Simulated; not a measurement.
# Tm2VN2, PBE with spin-orbit coupling: a self-consistent calculation at fixed positions

Program: an electronic-structure code (development build), plane waves with its own PAW datasets. The cell is a known structure type with other elements put in, at an estimated volume. It was generated, and needn't be a real material.

## Input

Lengths are in Å, energies in eV and positions fractional. Keys for the starting density, mixing and convergence are left out.

```yaml
crystal:
  lattice:
    - [0.0, 3.687572, 0.0]
    - [3.687572, 0.0, 0.0]
    - [1.843786, 1.843786, -6.18372]
  atoms:
    - { symbol: Tm, position: [0.3409, 0.3409, 0.3182], spin: 2, spin_axis: [-0.56977, -0.659, -0.491] }
    - { symbol: Tm, position: [0.6591, 0.6591, 0.6818], spin: 2, spin_axis: [-0.56977, -0.659, -0.491] }
    - { symbol: V, position: [0.0, 0.0, 0.0], spin: 2, spin_axis: [-0.56977, -0.659, -0.491] }
    - { symbol: "N", position: [0.1449, 0.1449, 0.7102] }
    - { symbol: "N", position: [0.8551, 0.8551, 0.2898] }
kpoints:
  mp_grid: { grid: [5, 5, 3], shift: [0.5, 0.5, 0.5] }
magnetization:
  noncollinear: true
  spin_orbit: true
scf:
  occupations: { method: fermi_dirac }
hamiltonian:
  pseudopotentials: { kind: paw_fr }
  xc: pbe
basis:
  ecutwfc: 420
```

## Result

- Free energy: -29538.8598 eV per cell, -5907.7720 eV per atom (its zero depends on the PAW datasets)
- Energy extrapolated to zero smearing: -29538.6397 eV per cell
- Valence electrons: 69
- k-points at the start of the run: 38
- Spin: spinor wavefunctions
- Total spin moment of the cell: about (-0.6, -0.7, -0.2) μB

Electrons near each atom are the smooth valence density's integral over a sphere (radii in Å: Tm 1.40, V 1.40, N 1.02). The spheres may overlap, only waves up to 11 Å⁻¹ are summed, and the values aren't ionic charges. The spin moments are the program's own, under a smooth weight round each atom that overlaps its neighbours', so an atom can show some of a neighbour's spin and they needn't add up to the total.

| Atom | Electrons | Spin moment (x, y, z), μB |
|---|---|---|
| Tm 1 | 20.84 | -0.73, -0.74, -0.01 |
| Tm 2 | 20.84 | -0.73, -0.74, -0.01 |
| V 3 | 12.91 | 0.64, 0.63, -0.11 |
| N 4 | 4.89 | 0.02, 0.02, 0.00 |
| N 5 | 4.89 | 0.02, 0.02, 0.00 |

Long-wave Fourier components of the smooth valence density, as its integral over the cell times exp(-iG·r), in electrons:

| h k l | d, Å | Re | Im |
|---|---|---|---|
| 0 0 1 | 6.184 | -7.82 | 0.00 |
| 0 1 0 | 3.534 | -4.55 | 0.00 |
| 0 1 1 | 3.534 | -4.55 | 0.00 |
| 1 0 0 | 3.534 | -4.55 | 0.00 |
| 1 0 1 | 3.534 | -4.55 | 0.00 |
| 0 0 2 | 3.092 | -18.6 | 0.00 |
| 0 1 2 | 2.748 | 31.4 | 0.00 |
| 0 1 -1 | 2.748 | 31.4 | 0.00 |
| 1 0 2 | 2.748 | 31.4 | 0.00 |
| 1 0 -1 | 2.748 | 31.4 | 0.00 |
| 1 1 1 | 2.607 | 42.4 | 0.00 |
| 1 -1 0 | 2.607 | 42.4 | 0.00 |
| 1 1 0 | 2.403 | -5.87 | 0.00 |
| 1 1 2 | 2.403 | -5.87 | 0.00 |

This state isn't known to be the ground state. An open f shell has many self-consistent states, and a run often ends in a higher one.
